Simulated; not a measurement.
# Rh3Cr3P3, PBE: a self-consistent calculation at fixed positions

Program: an electronic-structure code (development build), plane waves with its own PAW datasets. The cell is a known structure type with other elements put in, at an estimated volume. It was generated, and needn't be a real material.

## Input

Lengths are in Å, energies in eV and positions fractional. Keys for the starting density, mixing and convergence are left out.

```yaml
crystal:
  lattice:
    - [6.175639, 0.0, 0.0]
    - [-3.08782, 5.348264, 0.0]
    - [0.0, 0.0, 3.596652]
  atoms:
    - { symbol: Rh, position: [0.261, 0.0, 0.0] }
    - { symbol: Rh, position: [0.739, 0.739, 0.0] }
    - { symbol: Rh, position: [0.0, 0.261, 0.0] }
    - { symbol: Cr, position: [0.588, 0.0, 0.5] }
    - { symbol: Cr, position: [0.412, 0.412, 0.5] }
    - { symbol: Cr, position: [0.0, 0.588, 0.5] }
    - { symbol: P, position: [0.0, 0.0, 0.5] }
    - { symbol: P, position: [0.3333, 0.6667, 0.0] }
    - { symbol: P, position: [0.6667, 0.3333, 0.0] }
kpoints:
  mp_grid: { grid: [4, 4, 5], shift: [0.0, 0.0, 0.5] }
magnetization:
  spin_polarized: false
scf:
  occupations: { method: fermi_dirac }
  lower_state_search: "off"
hamiltonian:
  pseudopotentials: { kind: paw }
  xc: pbe
basis:
  ecutwfc: 420
```

## Result

- Free energy: -31612.5649 eV per cell, -3512.5072 eV per atom (its zero depends on the PAW datasets)
- Energy extrapolated to zero smearing: -31612.3690 eV per cell
- Valence electrons: 108
- k-points at the start of the run: 21
- Spin: not polarised

Electrons near each atom are the smooth valence density's integral over a sphere (radii in Å: Rh 1.40, Cr 1.40, P 1.39). The spheres may overlap, only waves up to 11 Å⁻¹ are summed, and the values aren't ionic charges.

| Atom | Electrons |
|---|---|
| Rh 1 | 16.73 |
| Rh 2 | 16.73 |
| Rh 3 | 16.73 |
| Cr 4 | 13.40 |
| Cr 5 | 13.40 |
| Cr 6 | 13.40 |
| P 7 | 5.29 |
| P 8 | 5.22 |
| P 9 | 5.22 |

Long-wave Fourier components of the smooth valence density, as its integral over the cell times exp(-iG·r), in electrons:

| h k l | d, Å | Re | Im |
|---|---|---|---|
| 0 1 0 | 5.348 | 3.99 | 0.00 |
| 1 0 0 | 5.348 | 3.99 | 0.00 |
| 1 -1 0 | 5.348 | 3.99 | 0.00 |
| 0 0 1 | 3.597 | 7.68 | 0.00 |
| 1 1 0 | 3.088 | -18.8 | -4.84 |
| 1 -2 0 | 3.088 | -18.8 | -4.84 |
| 2 -1 0 | 3.088 | -18.8 | 4.84 |
| 0 1 1 | 2.985 | 12.2 | 0.00 |
| 0 1 -1 | 2.985 | 12.2 | 0.00 |
| 1 0 1 | 2.985 | 12.2 | 0.00 |
| 1 0 -1 | 2.985 | 12.2 | 0.00 |
| 1 -1 1 | 2.985 | 12.2 | 0.00 |
| 1 -1 -1 | 2.985 | 12.2 | 0.00 |
| 0 2 0 | 2.674 | 6.85 | 0.00 |

This state isn't known to be the ground state.
